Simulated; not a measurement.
# PCuHf, B3LYP5: a self-consistent calculation at fixed positions

Program: an electronic-structure code (development build), plane waves with its own PAW datasets. The cell is strained, with displaced atoms. It was generated, and needn't be a real material.

## Input

Lengths are in Å, energies in eV and positions fractional. Keys for the starting density, mixing and convergence are left out.

```yaml
crystal:
  lattice:
    - [1.899154, 3.228229, -0.033642]
    - [-1.909399, 3.234145, 0.022517]
    - [-0.09106, -0.010415, 6.197165]
  atoms:
    - { symbol: P, position: [0.343615, 0.336506, 0.232828], spin: 0.0 }
    - { symbol: Cu, position: [0.308317, 0.391586, 0.636256], spin: 1.0 }
    - { symbol: Hf, position: [0.959053, 0.057515, 0.995828], spin: 0.0 }
kpoints:
  mp_grid: { grid: [6, 6, 3], shift: [0, 0, 0] }
magnetization:
  spin_polarized: true
scf:
  occupations: { method: gaussian, width: 0.0702 }
hamiltonian:
  pseudopotentials: { kind: paw }
  xc: b3lyp5
basis:
  ecutwfc: 420
```

## Result

- Free energy: -23113.1150 eV per cell, -7704.3717 eV per atom (its zero depends on the PAW datasets)
- Energy extrapolated to zero smearing: -23113.1150 eV per cell
- Valence electrons: 50
- k-points at the start of the run: 56
- Spin: collinear, with every site's spin moment under 0.01 μB

Electrons near each atom are the smooth valence density's integral over a sphere (radii in Å: P 1.39, Cu 1.40, Hf 1.40). The spheres may overlap, only waves up to 11 Å⁻¹ are summed, and the values aren't ionic charges.

| Atom | Electrons |
|---|---|
| P 1 | 4.62 |
| Cu 2 | 18.25 |
| Hf 3 | 23.76 |

Long-wave Fourier components of the smooth valence density, as its integral over the cell times exp(-iG·r), in electrons:

| h k l | d, Å | Re | Im |
|---|---|---|---|
| 0 0 1 | 6.195 | 12.0 | 9.97 |
| 0 1 0 | 3.285 | 4.12 | -18.0 |
| 1 0 0 | 3.276 | 10.9 | -11.4 |
| 1 1 0 | 3.231 | 12.4 | 14.4 |
| 0 0 2 | 3.098 | 13.5 | -14.3 |
| 0 1 1 | 2.931 | 28.7 | -7.59 |
| 1 0 -1 | 2.929 | 11.0 | 15.5 |
| 0 1 -1 | 2.874 | 17.3 | 6.90 |
| 1 1 -1 | 2.869 | 28.3 | -8.10 |
| 1 0 1 | 2.864 | 28.1 | 10.1 |
| 1 1 1 | 2.861 | 10.7 | -12.6 |
| 1 0 -2 | 2.282 | 26.5 | 0.43 |
| 0 1 2 | 2.281 | 7.09 | 7.18 |
| 1 1 -2 | 2.240 | 2.60 | -8.27 |

This state isn't known to be the ground state.
